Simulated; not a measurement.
# PrO3Ba, PBE +U: a self-consistent calculation at fixed positions

Program: an electronic-structure code (development build), plane waves with its own PAW datasets. The cell is a known structure type with other elements put in, at an estimated volume. It was generated, and needn't be a real material.

## Input

Lengths are in Å, energies in eV and positions fractional. Keys for the starting density, mixing and convergence are left out.

```yaml
crystal:
  lattice:
    - [4.35059678, 0.0, 0.0]
    - [0.0, 4.35059678, 0.0]
    - [0.0, 0.0, 4.35059678]
  atoms:
    - { symbol: Pr, position: [0.0, 0.0, 0.0], spin: 2.0 }
    - { symbol: O, position: [0.5, 0.0, 0.0] }
    - { symbol: O, position: [0.0, 0.5, 0.0] }
    - { symbol: O, position: [0.0, 0.0, 0.5] }
    - { symbol: Ba, position: [0.5, 0.5, 0.5] }
kpoints:
  mp_grid: { grid: [4, 4, 4], shift: [0.5, 0.5, 0.5] }
magnetization:
  spin_polarized: true
scf:
  occupations: { method: fermi_dirac }
hamiltonian:
  pseudopotentials: { kind: paw }
  xc: pbe
  hubbard:
    sites: [{ species: Pr, l: f, u_eff: 3.43 }]
    projectors: all-electron-ortho-atomic
basis:
  ecutwfc: 420
```

## Result

- Free energy: -14592.5506 eV per cell, -2918.5101 eV per atom (its zero depends on the PAW datasets)
- Energy extrapolated to zero smearing: -14592.5506 eV per cell
- Valence electrons: 41
- k-points at the start of the run: 4
- Spin: collinear
- Total spin moment of the cell: about 1.0 μB

Electrons near each atom are the smooth valence density's integral over a sphere (radii in Å: Pr 1.40, O 0.95, Ba 1.40). The spheres may overlap, only waves up to 11 Å⁻¹ are summed, and the values aren't ionic charges. The spin moments are the program's own, from other spheres that don't overlap.

| Atom | Electrons | Spin moment, μB |
|---|---|---|
| Pr 1 | 10.87 | 1.04 |
| O 2 | 5.69 | -0.05 |
| O 3 | 5.69 | -0.05 |
| O 4 | 5.69 | -0.05 |
| Ba 5 | 7.33 | 0.00 |

Eigenvalues of the Hubbard occupation matrices (spin up; spin down):

- Pr 1 4f: 0.03 0.03 0.03 0.15 0.15 0.15 1.00; 0.00 0.03 0.03 0.03 0.10 0.10 0.10

Long-wave Fourier components of the smooth valence density, as the integral over the cell of the density times exp(-iG·r), in electrons:

| h k l | d, Å | Re | Im |
|---|---|---|---|
| 0 0 1 | 4.351 | 8.02 | 0.00 |
| 0 1 0 | 4.351 | 8.02 | 0.00 |
| 1 0 0 | 4.351 | 8.02 | 0.00 |
| 0 1 1 | 3.076 | 4.70 | 0.00 |
| 0 1 -1 | 3.076 | 4.70 | 0.00 |
| 1 0 1 | 3.076 | 4.70 | 0.00 |
| 1 0 -1 | 3.076 | 4.70 | 0.00 |
| 1 1 0 | 3.076 | 4.70 | 0.00 |
| 1 -1 0 | 3.076 | 4.70 | 0.00 |
| 1 1 1 | 2.512 | -10.1 | 0.00 |
| 1 1 -1 | 2.512 | -10.1 | 0.00 |
| 1 -1 1 | 2.512 | -10.1 | 0.00 |
| 1 -1 -1 | 2.512 | -10.1 | 0.00 |
| 0 0 2 | 2.175 | 14.5 | 0.00 |

This state isn't known to be the ground state. An open f shell has many self-consistent states, and a run often ends in a higher one.
